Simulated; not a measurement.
# Al3Tm2Si2, a composed functional: a self-consistent calculation at fixed positions

Program: an electronic-structure code (development build), plane waves with its own PAW datasets. The cell is strained, with displaced atoms. It was generated, and needn't be a real material.

## Input

Lengths are in Å, energies in eV and positions fractional. Keys for the starting density, mixing and convergence are left out.

```yaml
crystal:
  lattice:
    - [0.102748, 4.028912, 0.048333]
    - [4.751198, -1.885681, 0.006565]
    - [1.097682, -0.047214, -6.338295]
  atoms:
    - { symbol: Al, position: [0.987811, 0.967242, 0.994593] }
    - { symbol: Tm, position: [0.656253, 0.240823, 0.697049] }
    - { symbol: Tm, position: [0.426153, 0.750828, 0.330366] }
    - { symbol: Al, position: [0.291843, 0.637507, 0.86708] }
    - { symbol: Al, position: [0.718979, 0.380681, 0.124087] }
    - { symbol: Si, position: [0.114049, 0.196287, 0.340994] }
    - { symbol: Si, position: [0.916382, 0.790357, 0.64076] }
kpoints:
  mp_grid: { grid: [5, 4, 3], shift: [0.0, 0.5, 0.5] }
magnetization:
  spin_polarized: false
scf:
  occupations: { method: methfessel_paxton, width: 0.1151 }
  lower_state_search: "off"
hamiltonian:
  pseudopotentials: { kind: paw }
  xc:
    exchange: { pbe: { weight: 1.0, kappa: 0.806, mu: 0.1556 } }
    correlation: pbesol
basis:
  ecutwfc: 420
```

## Result

- Free energy: -28525.2495 eV per cell, -4075.0356 eV per atom (its zero depends on the PAW datasets)
- Energy extrapolated to zero smearing: -28525.2622 eV per cell
- Valence electrons: 63
- k-points at the start of the run: 30
- Spin: not polarised

Electrons near each atom are the smooth valence density's integral over a sphere (radii in Å: Al 1.40, Tm 1.40, Si 1.40). The spheres may overlap, only waves up to 11 Å⁻¹ are summed, and the values aren't ionic charges.

| Atom | Electrons |
|---|---|
| Al 1 | 2.28 |
| Tm 2 | 21.14 |
| Tm 3 | 21.13 |
| Al 4 | 2.34 |
| Al 5 | 2.27 |
| Si 6 | 3.55 |
| Si 7 | 3.69 |

Long-wave Fourier components of the smooth valence density, as its integral over the cell times exp(-iG·r), in electrons:

| h k l | d, Å | Re | Im |
|---|---|---|---|
| 0 0 1 | 6.344 | -15.4 | 1.41 |
| 0 1 0 | 4.732 | 1.97 | 0.56 |
| 0 1 1 | 4.134 | 27.9 | -2.01 |
| 1 0 0 | 3.779 | -22.1 | 6.67 |
| 1 -1 0 | 3.631 | -20.4 | 6.21 |
| 0 1 -1 | 3.524 | -28.7 | -3.47 |
| 1 0 1 | 3.311 | -10.6 | 3.59 |
| 1 -1 -1 | 3.273 | -14.2 | 2.95 |
| 1 0 -1 | 3.186 | 28.8 | -5.03 |
| 0 0 2 | 3.172 | -21.7 | 3.71 |
| 1 -1 1 | 3.042 | 27.5 | -11.1 |
| 0 1 2 | 2.862 | -21.7 | 3.79 |
| 1 1 0 | 2.552 | 17.6 | -4.10 |
| 1 -1 -2 | 2.496 | 28.5 | -3.24 |

This state isn't known to be the ground state.
